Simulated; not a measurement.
# Ce2Ag2Ge2, PBEsol: a self-consistent calculation at fixed positions

Program: an electronic-structure code (development build), plane waves with its own PAW datasets. The cell is strained, with displaced atoms. It was generated, and needn't be a real material.

## Input

Lengths are in Å, energies in eV and positions fractional. Keys for the starting density, mixing and convergence are left out.

```yaml
crystal:
  lattice:
    - [2.292613, 4.052022, 0.076863]
    - [-2.225985, 4.013555, -0.01348]
    - [0.153298, 0.062095, 7.458119]
  atoms:
    - { symbol: Ce, position: [0.994772, 0.061651, 0.244114] }
    - { symbol: Ce, position: [0.028463, 0.974651, 0.770784] }
    - { symbol: Ag, position: [0.350444, 0.320538, 0.034063] }
    - { symbol: Ag, position: [0.707471, 0.618263, 0.561548] }
    - { symbol: Ge, position: [0.263047, 0.353878, 0.475037] }
    - { symbol: Ge, position: [0.595971, 0.67971, 0.942956] }
kpoints:
  mp_grid: { grid: [5, 5, 3], shift: [0.0, 0.5, 0.0] }
magnetization:
  spin_polarized: false
scf:
  occupations: { method: fermi_dirac, width: 0.1315 }
  lower_state_search: "off"
hamiltonian:
  pseudopotentials: { kind: paw }
  xc: pbesol
basis:
  ecutwfc: 420
```

## Result

- Free energy: -36522.8730 eV per cell, -6087.1455 eV per atom (its zero depends on the PAW datasets)
- Energy extrapolated to zero smearing: -36522.4910 eV per cell
- Valence electrons: 90
- k-points at the start of the run: 38
- Spin: not polarised

Electrons near each atom are the smooth valence density's integral over a sphere (radii in Å: Ce 1.40, Ag 1.40, Ge 1.40). The spheres may overlap, only waves up to 11 Å⁻¹ are summed, and the values aren't ionic charges.

| Atom | Electrons |
|---|---|
| Ce 1 | 9.33 |
| Ce 2 | 9.45 |
| Ag 3 | 18.25 |
| Ag 4 | 18.27 |
| Ge 5 | 13.08 |
| Ge 6 | 13.15 |

Long-wave Fourier components of the smooth valence density, as its integral over the cell times exp(-iG·r), in electrons:

| h k l | d, Å | Re | Im |
|---|---|---|---|
| 0 0 1 | 7.453 | 1.91 | 5.39 |
| 1 1 0 | 4.032 | -11.0 | -6.24 |
| 1 0 0 | 3.967 | -9.55 | -3.50 |
| 0 1 0 | 3.913 | -16.1 | -3.61 |
| 0 0 2 | 3.726 | 29.7 | -4.38 |
| 1 1 1 | 3.570 | 16.9 | 6.74 |
| 1 0 1 | 3.567 | -21.1 | -10.4 |
| 1 1 -1 | 3.523 | -3.64 | 6.64 |
| 0 1 -1 | 3.504 | 20.7 | -0.92 |
| 1 0 -1 | 3.441 | -0.92 | -4.86 |
| 0 1 1 | 3.426 | -7.16 | -6.55 |
| 1 0 2 | 2.777 | -19.0 | -4.23 |
| 1 1 2 | 2.758 | -22.9 | 6.08 |
| 0 1 -2 | 2.736 | -23.8 | -8.31 |

This state isn't known to be the ground state.
